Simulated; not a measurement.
# Te3FeAl2, PBE: a self-consistent calculation at fixed positions

Program: an electronic-structure code (development build), plane waves with its own PAW datasets. The cell is a crystal's, with a point defect. It was generated, and needn't be a real material.

## Input

Lengths are in Å, energies in eV and positions fractional. Keys for the starting density, mixing and convergence are left out.

```yaml
crystal:
  lattice:
    - [-0.004835, 6.079634, -0.104148]
    - [6.043774, -0.004835, 0.057155]
    - [2.96142, 3.143176, -6.027836]
  atoms:
    - { symbol: Te, position: [0.435249, 0.395925, 0.751798] }
    - { symbol: Te, position: [0.896155, 0.901126, 0.703286] }
    - { symbol: Te, position: [0.072983, 0.597463, 0.268199] }
    - { symbol: Fe, position: [0.97625, 0.041893, 0.950412] }
    - { symbol: Al, position: [0.75142, 0.215317, 0.523961] }
    - { symbol: Al, position: [0.483608, 0.513247, 0.028703] }
kpoints:
  mp_grid: { grid: [4, 4, 3], shift: [0.0, 0.5, 0.5] }
magnetization:
  spin_polarized: false
scf:
  occupations: { method: fermi_dirac }
  lower_state_search: "off"
hamiltonian:
  pseudopotentials: { kind: paw }
  xc: pbe
basis:
  ecutwfc: 420
```

## Result

- Free energy: -26490.7604 eV per cell, -4415.1267 eV per atom (its zero depends on the PAW datasets)
- Energy extrapolated to zero smearing: -26490.5482 eV per cell
- Valence electrons: 70
- k-points at the start of the run: 24
- Spin: not polarised

Electrons near each atom are the smooth valence density's integral over a sphere (radii in Å: Te 1.40, Fe 1.40, Al 1.40). The spheres may overlap, only waves up to 11 Å⁻¹ are summed, and the values aren't ionic charges.

| Atom | Electrons |
|---|---|
| Te 1 | 14.20 |
| Te 2 | 14.31 |
| Te 3 | 14.20 |
| Fe 4 | 15.09 |
| Al 5 | 2.39 |
| Al 6 | 1.95 |

Long-wave Fourier components of the smooth valence density, as its integral over the cell times exp(-iG·r), in electrons:

| h k l | d, Å | Re | Im |
|---|---|---|---|
| 0 0 1 | 6.001 | 8.39 | 17.7 |
| 1 0 1 | 5.499 | -2.20 | -11.0 |
| 0 1 0 | 5.439 | 1.72 | 2.06 |
| 0 1 1 | 5.356 | 18.7 | 10.2 |
| 1 0 0 | 5.347 | 22.6 | 0.50 |
| 1 -1 0 | 4.287 | 23.9 | 1.43 |
| 1 1 1 | 4.283 | 1.65 | 13.0 |
| 1 -1 1 | 3.553 | 9.74 | 39.1 |
| 1 1 2 | 3.504 | 12.8 | -23.9 |
| 1 1 0 | 3.468 | 16.9 | 27.3 |
| 1 -1 -1 | 3.427 | 11.2 | -29.1 |
| 1 0 2 | 3.396 | 6.51 | 9.92 |
| 0 1 -1 | 3.365 | 1.22 | -16.9 |
| 0 1 2 | 3.307 | 21.9 | -7.10 |

This state isn't known to be the ground state.
